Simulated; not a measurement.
# OsO3Ca, r2SCAN +U with spin-orbit coupling: a self-consistent calculation at fixed positions

Program: an electronic-structure code (development build), plane waves with its own PAW datasets. The cell is a known structure type with other elements put in, at an estimated volume, with no exact symmetry. It was generated, and needn't be a real material.

## Input

Lengths are in Å, energies in eV and positions fractional. Keys for the starting density, mixing and convergence are left out.

```yaml
crystal:
  lattice:
    - [3.96110436, 0.0, 0.0]
    - [0.0, 3.96110436, 0.0]
    - [0.0, 0.0, 3.96110436]
  atoms:
    - { symbol: Os, position: [0.985556541, 0.980820827, 0.986333563] }
    - { symbol: O, position: [0.507187631, 0.023043476, 0.030534543] }
    - { symbol: O, position: [0.01505604, 0.49598591, 0.992051067] }
    - { symbol: O, position: [0.029628868, 0.002728861, 0.503749697] }
    - { symbol: Ca, position: [0.515327859, 0.530273713, 0.461261816] }
kpoints:
  mp_grid: { grid: [5, 5, 5], shift: [0.5, 0.5, 0.5] }
magnetization:
  noncollinear: true
  spin_orbit: true
scf:
  occupations: { method: fermi_dirac, width: 0.086 }
hamiltonian:
  pseudopotentials: { kind: paw_fr }
  xc: r2scan
  hubbard:
    projectors: all-electron-ortho-atomic
    sites: [{ species: Os, l: d, u: 2.26, j: 0.48 }]
basis:
  ecutwfc: 500
```

## Result

- Free energy: -14898.9904 eV per cell, -2979.7981 eV per atom (its zero depends on the PAW datasets)
- Energy extrapolated to zero smearing: -14898.9561 eV per cell
- Valence electrons: 44
- k-points at the start of the run: 63
- Spin: spinor wavefunctions, with every site's spin moment under 0.01 μB

Electrons near each atom are the smooth valence density's integral over a sphere (radii in Å: Os 1.40, O 0.95, Ca 1.40). The spheres may overlap, only waves up to 11 Å⁻¹ are summed, and the values aren't ionic charges.

| Atom | Electrons |
|---|---|
| Os 1 | 15.49 |
| O 2 | 5.79 |
| O 3 | 5.78 |
| O 4 | 5.78 |
| Ca 5 | 8.29 |

Eigenvalues of the Hubbard occupation matrices (spin and orbital together):

- Os 1 5d: 0.36 0.36 0.37 0.37 0.53 0.53 0.88 0.88 0.92 0.92

Long-wave Fourier components of the smooth valence density, as the integral over the cell of the density times exp(-iG·r), in electrons:

| h k l | d, Å | Re | Im |
|---|---|---|---|
| 0 0 1 | 3.961 | 9.60 | -1.31 |
| 0 1 0 | 3.961 | 9.55 | 1.68 |
| 1 0 0 | 3.961 | 9.42 | 0.45 |
| 0 1 1 | 2.801 | 8.84 | 0.44 |
| 0 1 -1 | 2.801 | 8.77 | -1.65 |
| 1 0 1 | 2.801 | 9.26 | 4.01 |
| 1 0 -1 | 2.801 | 9.02 | -2.27 |
| 1 1 0 | 2.801 | 8.82 | 0.54 |
| 1 -1 0 | 2.801 | 9.24 | -0.39 |
| 1 1 1 | 2.287 | -8.49 | 4.33 |
| 1 1 -1 | 2.287 | -7.92 | 4.06 |
| 1 -1 1 | 2.287 | -8.23 | 0.23 |
| 1 -1 -1 | 2.287 | -8.29 | -0.03 |
| 0 0 2 | 1.981 | 16.7 | 1.54 |

A later search on this cell and these settings reached a state 46 meV per atom lower, so the state above isn't the ground state.
